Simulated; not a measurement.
# N2Zr2O2C2, BLYP: a self-consistent calculation at fixed positions

Program: an electronic-structure code (development build), plane waves with its own PAW datasets. The cell is a known structure type with other elements put in, at an estimated volume. It was generated, and needn't be a real material.

## Input

Lengths are in Å, energies in eV and positions fractional. Keys for the starting density, mixing and convergence are left out.

```yaml
crystal:
  lattice:
    - [5.424174, 0.0, 0.0]
    - [0.0, 6.315154, 0.0]
    - [0.0, 0.0, 3.385525]
  atoms:
    - { symbol: "N", position: [0.7865, 0.25, 0.2211] }
    - { symbol: "N", position: [0.2135, 0.75, 0.7789] }
    - { symbol: Zr, position: [0.0, 0.0, 0.0] }
    - { symbol: Zr, position: [0.0, 0.5, 0.0] }
    - { symbol: O, position: [0.3772, 0.25, 0.4415] }
    - { symbol: O, position: [0.6228, 0.75, 0.5585] }
    - { symbol: C, position: [0.5792, 0.25, 0.3259] }
    - { symbol: C, position: [0.4208, 0.75, 0.6741] }
kpoints:
  mp_grid: { grid: [4, 3, 5], shift: [0.0, 0.0, 0.0] }
magnetization:
  spin_polarized: false
scf:
  occupations: { method: fermi_dirac }
  lower_state_search: "off"
hamiltonian:
  pseudopotentials: { kind: paw }
  xc: blyp
basis:
  ecutwfc: 420
```

## Result

- Free energy: -10801.3831 eV per cell, -1350.1729 eV per atom (its zero depends on the PAW datasets)
- Energy extrapolated to zero smearing: -10801.2776 eV per cell
- Valence electrons: 54
- k-points at the start of the run: 22
- Spin: not polarised

Electrons near each atom are the smooth valence density's integral over a sphere (radii in Å: N 1.02, Zr 1.40, O 0.95, C 1.06). The spheres may overlap, only waves up to 11 Å⁻¹ are summed, and the values aren't ionic charges.

| Atom | Electrons |
|---|---|
| N 1 | 5.62 |
| N 2 | 5.62 |
| Zr 3 | 10.25 |
| Zr 4 | 10.25 |
| O 5 | 6.04 |
| O 6 | 6.04 |
| C 7 | 5.84 |
| C 8 | 5.84 |

Long-wave Fourier components of the smooth valence density, as its integral over the cell times exp(-iG·r), in electrons:

| h k l | d, Å | Re | Im |
|---|---|---|---|
| 1 0 0 | 5.424 | 7.56 | 0.00 |
| 1 1 0 | 4.115 | 3.51 | 0.00 |
| 1 -1 0 | 4.115 | -3.51 | 0.00 |
| 0 0 1 | 3.385 | 3.70 | 0.00 |
| 0 2 0 | 3.158 | -8.47 | 0.00 |
| 0 1 1 | 2.984 | -13.6 | 0.00 |
| 0 1 -1 | 2.984 | 13.6 | 0.00 |
| 1 0 1 | 2.872 | 25.0 | 0.00 |
| 1 0 -1 | 2.872 | 12.8 | 0.00 |
| 1 2 0 | 2.729 | 18.5 | 0.00 |
| 1 -2 0 | 2.729 | 18.5 | 0.00 |
| 2 0 0 | 2.712 | 7.63 | 0.00 |
| 1 1 1 | 2.614 | 9.06 | 0.00 |
| 1 1 -1 | 2.614 | 1.95 | 0.00 |

This state isn't known to be the ground state.
